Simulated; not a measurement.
# Sr2MoFeO6, LDA +U: a self-consistent calculation at fixed positions

Program: an electronic-structure code (development build), plane waves with its own PAW datasets. The cell matches entry 1526639 of the Crystallography Open Database, at 0.999 times its volume per atom.

## Input

Lengths are in Å, energies in eV and positions fractional. Keys for the starting density, mixing and convergence are left out.

```yaml
crystal:
  lattice:
    - [-2.78529859, 2.78529859, 3.95221619]
    - [2.78529859, -2.78529859, 3.95221619]
    - [2.78529859, 2.78529859, -3.95221619]
  atoms:
    - { symbol: Sr, position: [0.75, 0.25, 0.5] }
    - { symbol: Sr, position: [0.25, 0.75, 0.5] }
    - { symbol: Mo, position: [0.5, 0.5, 0.0] }
    - { symbol: Fe, position: [0.0, 0.0, 0.0] }
    - { symbol: O, position: [0.235, 0.235, 0.0] }
    - { symbol: O, position: [0.765, 0.765, 0.0] }
    - { symbol: O, position: [0.248, 0.248, 0.496] }
    - { symbol: O, position: [0.248, 0.752, 0.0] }
    - { symbol: O, position: [0.752, 0.752, 0.504] }
    - { symbol: O, position: [0.752, 0.248, 0.0] }
kpoints:
  mp_grid: { grid: [4, 4, 5], shift: [0.0, 0.0, 0.5] }
magnetization:
  spin_polarized: false
scf:
  occupations: { method: fermi_dirac }
  lower_state_search: "off"
hamiltonian:
  pseudopotentials: { kind: paw }
  xc: lda
  hubbard:
    projectors: all-electron-ortho-atomic
    sites:
      - { species: Fe, l: d, u: 6.56, j: 0.86 }
      - { species: Mo, l: d, u: 4.32, j: 0.88 }
basis:
  ecutwfc: 420
```

## Result

- Free energy: -19483.3576 eV per cell, -1948.3358 eV per atom (its zero depends on the PAW datasets)
- Energy extrapolated to zero smearing: -19483.3541 eV per cell
- Valence electrons: 86
- k-points at the start of the run: 27
- Spin: not polarised

Electrons near each atom are the smooth valence density's integral over a sphere (radii in Å: Sr 1.40, Mo 1.40, Fe 1.40, O 0.95). The spheres may overlap, only waves up to 11 Å⁻¹ are summed, and the values aren't ionic charges.

| Atom | Electrons |
|---|---|
| Sr 1 | 8.03 |
| Sr 2 | 8.03 |
| Mo 3 | 13.04 |
| Fe 4 | 16.96 |
| O 5 | 5.66 |
| O 6 | 5.66 |
| O 7 | 5.67 |
| O 8 | 5.67 |
| O 9 | 5.67 |
| O 10 | 5.67 |

Eigenvalues of the Hubbard occupation matrices (for one spin):

- Mo 3 4d: 0.39 0.40 0.43 0.46 0.46
- Fe 4 3d: 0.19 0.22 0.94 0.94 0.96

Long-wave Fourier components of the smooth valence density, as its integral over the cell times exp(-iG·r), in electrons:

| h k l | d, Å | Re | Im |
|---|---|---|---|
| 0 1 0 | 4.553 | 4.54 | 0.00 |
| 0 1 -1 | 4.553 | 4.54 | 0.00 |
| 1 0 0 | 4.553 | 4.54 | 0.00 |
| 1 0 -1 | 4.553 | 4.54 | 0.00 |
| 1 1 -1 | 3.952 | 20.5 | 0.00 |
| 0 0 1 | 3.939 | 20.4 | 0.00 |
| 1 -1 0 | 3.939 | 20.4 | 0.00 |
| 1 1 0 | 2.790 | 17.8 | 0.00 |
| 0 2 -1 | 2.790 | 17.8 | 0.00 |
| 1 1 -2 | 2.790 | 17.8 | 0.00 |
| 2 0 -1 | 2.790 | 17.8 | 0.00 |
| 1 -1 1 | 2.785 | 17.7 | 0.00 |
| 1 -1 -1 | 2.785 | 17.7 | 0.00 |
| 2 1 -1 | 2.382 | 2.22 | 0.00 |

This state isn't known to be the ground state.
